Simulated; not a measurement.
# Ba2Co2S4, r2SCAN: a self-consistent calculation at fixed positions

Program: an electronic-structure code (development build), plane waves with its own PAW datasets. The cell matches entry 2010018 of the Crystallography Open Database, at 1.016 times its volume per atom. It carries a charge of +2 e.

## Input

Lengths are in Å, energies in eV and positions fractional. Keys for the starting density, mixing and convergence are left out.

```yaml
crystal:
  lattice:
    - [4.59805956, 0.0, 0.0]
    - [0.0, 8.98597383, 0.0]
    - [-0.03448796, 0.0, 4.59491241]
  atoms:
    - { symbol: Ba, position: [0.75, 0.1976, 0.75], spin: 0.0 }
    - { symbol: Ba, position: [0.25, 0.8024, 0.25], spin: 0.0 }
    - { symbol: Co, position: [0.75, 0.5938, 0.75], spin: 3.0 }
    - { symbol: Co, position: [0.25, 0.4062, 0.25], spin: -3.0 }
    - { symbol: S, position: [0.75, 0.849, 0.75], spin: 0.0 }
    - { symbol: S, position: [0.25, 0.151, 0.25], spin: 0.0 }
    - { symbol: S, position: [0.75, 0.5, 0.25], spin: 0.0 }
    - { symbol: S, position: [0.25, 0.5, 0.75], spin: 0.0 }
kpoints:
  mp_grid: { grid: [4, 2, 4], shift: [0.5, 0.5, 0.5] }
magnetization:
  spin_polarized: true
scf:
  occupations: { method: fermi_dirac }
hamiltonian:
  pseudopotentials: { kind: paw }
  xc: r2scan
total_charge: 2
basis:
  ecutwfc: 500
```

## Result

- Free energy: -25842.0848 eV per cell, -3230.2606 eV per atom (its zero depends on the PAW datasets)
- Energy extrapolated to zero smearing: -25842.0300 eV per cell
- Valence electrons: 76
- k-points at the start of the run: 8
- Spin: collinear
- Total spin moment of the cell: about 0.0 μB

Electrons near each atom are the smooth valence density's integral over a sphere (radii in Å: Ba 1.40, Co 1.39, S 1.32). The spheres may overlap, only waves up to 11 Å⁻¹ are summed, and the values aren't ionic charges. The spin moments are the program's own, from other spheres that don't overlap.

| Atom | Electrons | Spin moment, μB |
|---|---|---|
| Ba 1 | 7.25 | 0.01 |
| Ba 2 | 7.25 | -0.01 |
| Co 3 | 16.23 | 2.46 |
| Co 4 | 16.23 | -2.46 |
| S 5 | 5.19 | 0.30 |
| S 6 | 5.19 | -0.30 |
| S 7 | 5.29 | 0.01 |
| S 8 | 5.29 | -0.01 |

Long-wave Fourier components of the smooth valence density, as the integral over the cell of the density times exp(-iG·r), in electrons:

| h k l | d, Å | Re | Im |
|---|---|---|---|
| 0 1 0 | 8.986 | -26.0 | 0.00 |
| 0 2 0 | 4.493 | 7.32 | 0.00 |
| 1 1 0 | 4.093 | -12.0 | 0.00 |
| 1 -1 0 | 4.093 | 12.0 | 0.00 |
| 0 1 1 | 4.091 | -12.1 | 0.00 |
| 0 1 -1 | 4.091 | 12.1 | 0.00 |
| 1 0 -1 | 3.262 | 33.7 | 0.00 |
| 1 0 1 | 3.238 | -33.5 | 0.00 |
| 1 2 0 | 3.213 | 22.9 | 0.00 |
| 1 -2 0 | 3.213 | -22.9 | 0.00 |
| 0 2 1 | 3.212 | 22.9 | 0.00 |
| 0 2 -1 | 3.212 | -22.9 | 0.00 |
| 1 1 -1 | 3.067 | -9.96 | 0.00 |
| 1 -1 -1 | 3.067 | -9.96 | 0.00 |

This state isn't known to be the ground state.
